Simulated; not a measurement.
# Ta2S4La2, r2SCAN: a self-consistent calculation at fixed positions

Program: an electronic-structure code (development build), plane waves with its own PAW datasets. The cell is a known structure type with other elements put in, then strained and with its atoms displaced. It was generated, and needn't be a real material.

## Input

Lengths are in Å, energies in eV and positions fractional. Keys for the starting density, mixing and convergence are left out.

```yaml
crystal:
  lattice:
    - [1.728408, 2.937958, -0.01258]
    - [-1.704215, 2.923991, -0.038471]
    - [0.13655, -0.155452, 17.857856]
  atoms:
    - { symbol: Ta, position: [0.332842, 0.324627, 0.247437] }
    - { symbol: Ta, position: [0.659587, 0.679564, 0.750826] }
    - { symbol: S, position: [0.972409, 0.001496, 0.162607] }
    - { symbol: S, position: [0.03523, 0.957585, 0.658859] }
    - { symbol: S, position: [0.015696, 0.008563, 0.337618] }
    - { symbol: S, position: [0.013941, 0.976774, 0.840756] }
    - { symbol: La, position: [0.992016, 0.989973, 0.000163] }
    - { symbol: La, position: [0.970306, 0.03633, 0.499531] }
kpoints:
  mp_grid: { grid: [6, 6, 1], shift: [0.5, 0.0, 0.0] }
magnetization:
  spin_polarized: false
scf:
  occupations: { method: fermi_dirac }
  lower_state_search: "off"
hamiltonian:
  pseudopotentials: { kind: paw }
  xc: r2scan
basis:
  ecutwfc: 500
```

## Result

- Free energy: -36049.9447 eV per cell, -4506.2431 eV per atom (its zero depends on the PAW datasets)
- Energy extrapolated to zero smearing: -36049.8732 eV per cell
- Valence electrons: 72
- k-points at the start of the run: 18
- Spin: not polarised

Electrons near each atom are the smooth valence density's integral over a sphere (radii in Å: Ta 1.40, S 1.32, La 1.40). The spheres may overlap, only waves up to 11 Å⁻¹ are summed, and the values aren't ionic charges.

| Atom | Electrons |
|---|---|
| Ta 1 | 11.21 |
| Ta 2 | 11.12 |
| S 3 | 5.59 |
| S 4 | 5.50 |
| S 5 | 5.51 |
| S 6 | 5.53 |
| La 7 | 8.39 |
| La 8 | 8.38 |

Long-wave Fourier components of the smooth valence density, as its integral over the cell times exp(-iG·r), in electrons:

| h k l | d, Å | Re | Im |
|---|---|---|---|
| 0 0 1 | 17.854 | 0.25 | -0.18 |
| 0 0 2 | 8.927 | -14.1 | -0.22 |
| 0 0 3 | 5.951 | -0.67 | 0.54 |
| 0 0 4 | 4.464 | 21.4 | 0.44 |
| 0 0 5 | 3.571 | 0.90 | -0.33 |
| 0 0 6 | 2.976 | 5.55 | -0.37 |
| 1 0 0 | 2.973 | 11.3 | 0.11 |
| 0 1 0 | 2.951 | 12.0 | 0.33 |
| 1 0 1 | 2.934 | -9.96 | -0.37 |
| 1 1 0 | 2.931 | 10.7 | 0.51 |
| 1 0 -1 | 2.930 | 9.96 | 0.33 |
| 0 1 -1 | 2.922 | 12.4 | 0.93 |
| 0 1 1 | 2.901 | -12.1 | 0.88 |
| 1 1 -1 | 2.900 | -10.4 | 0.98 |

This state isn't known to be the ground state.
